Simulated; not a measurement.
# Ti5Se8Tl, r2SCAN +U: a self-consistent calculation at fixed positions

Program: an electronic-structure code (development build), plane waves with its own PAW datasets. The cell is strained, with displaced atoms. It was generated, and needn't be a real material.

## Input

Lengths are in Å, energies in eV and positions fractional. Keys for the starting density, mixing and convergence are left out.

```yaml
crystal:
  lattice:
    - [-0.011678, 3.70289, -0.046976]
    - [9.643895, -1.882034, 0.117855]
    - [2.193896, 0.108523, -8.805997]
  atoms:
    - { symbol: Ti, position: [0.158113, 0.315741, 0.53053] }
    - { symbol: Ti, position: [0.807307, 0.696961, 0.482811] }
    - { symbol: Ti, position: [0.810815, 0.582121, 0.832563] }
    - { symbol: Ti, position: [0.264375, 0.410079, 0.148949] }
    - { symbol: Se, position: [0.676671, 0.337112, 0.024607] }
    - { symbol: Se, position: [0.363659, 0.667446, 0.987841] }
    - { symbol: Se, position: [0.907054, 0.846162, 0.672774] }
    - { symbol: Se, position: [0.096414, 0.141471, 0.315184] }
    - { symbol: Ti, position: [0.453992, 0.990065, 0.514146] }
    - { symbol: Se, position: [0.287463, 0.521852, 0.666642] }
    - { symbol: Se, position: [0.712126, 0.492092, 0.328422] }
    - { symbol: Se, position: [0.52912, 0.183018, 0.69499] }
    - { symbol: Se, position: [0.381472, 0.822993, 0.324223] }
    - { symbol: Tl, position: [0.993935, 0.97841, 0.031386] }
kpoints:
  mp_grid: { grid: [5, 2, 2], shift: [0.0, 0.0, 0.5] }
magnetization:
  spin_polarized: false
scf:
  occupations: { method: fermi_dirac }
  lower_state_search: "off"
hamiltonian:
  pseudopotentials: { kind: paw }
  xc: r2scan
  hubbard:
    projectors: all-electron-ortho-atomic
    sites: [{ species: Ti, l: d, u_eff: 1.73 }]
basis:
  ecutwfc: 500
```

## Result

- Free energy: -67813.1803 eV per cell, -4843.7986 eV per atom (its zero depends on the PAW datasets)
- Energy extrapolated to zero smearing: -67812.9977 eV per cell
- Valence electrons: 201
- k-points at the start of the run: 10
- Spin: not polarised

Electrons near each atom are the smooth valence density's integral over a sphere (radii in Å: Ti 1.40, Se 1.40, Tl 1.40). The spheres may overlap, only waves up to 11 Å⁻¹ are summed, and the values aren't ionic charges.

| Atom | Electrons |
|---|---|
| Ti 1 | 10.68 |
| Ti 2 | 10.91 |
| Ti 3 | 10.92 |
| Ti 4 | 11.09 |
| Se 5 | 15.37 |
| Se 6 | 15.17 |
| Se 7 | 15.29 |
| Se 8 | 15.09 |
| Ti 9 | 10.73 |
| Se 10 | 15.32 |
| Se 11 | 15.18 |
| Se 12 | 15.15 |
| Se 13 | 15.23 |
| Tl 14 | 11.12 |

Eigenvalues of the Hubbard occupation matrices (for one spin):

- Ti 1 3d: 0.18 0.21 0.28 0.29 0.37
- Ti 2 3d: 0.15 0.24 0.25 0.31 0.43
- Ti 3 3d: 0.13 0.21 0.28 0.34 0.40
- Ti 4 3d: 0.17 0.19 0.31 0.35 0.36
- Ti 9 3d: 0.18 0.21 0.28 0.31 0.37

Long-wave Fourier components of the smooth valence density, as the integral over the cell of the density times exp(-iG·r), in electrons:

| h k l | d, Å | Re | Im |
|---|---|---|---|
| 0 1 0 | 9.374 | -18.9 | 4.21 |
| 0 0 1 | 8.825 | -19.0 | -0.91 |
| 0 1 1 | 7.332 | -23.4 | -6.06 |
| 0 1 -1 | 5.789 | -7.12 | -0.45 |
| 0 2 0 | 4.687 | 2.21 | 3.33 |
| 0 2 1 | 4.607 | 17.5 | -2.60 |
| 0 0 2 | 4.412 | 4.78 | -8.99 |
| 0 1 2 | 4.406 | -16.0 | 3.49 |
| 0 2 -1 | 3.791 | -11.9 | 3.79 |
| 0 1 -2 | 3.677 | 15.4 | 5.43 |
| 0 2 2 | 3.666 | 14.7 | 7.18 |
| 1 -1 0 | 3.640 | 14.9 | -8.20 |
| 1 0 0 | 3.623 | -9.96 | -6.36 |
| 1 0 1 | 3.438 | -10.8 | 3.50 |

This state isn't known to be the ground state.
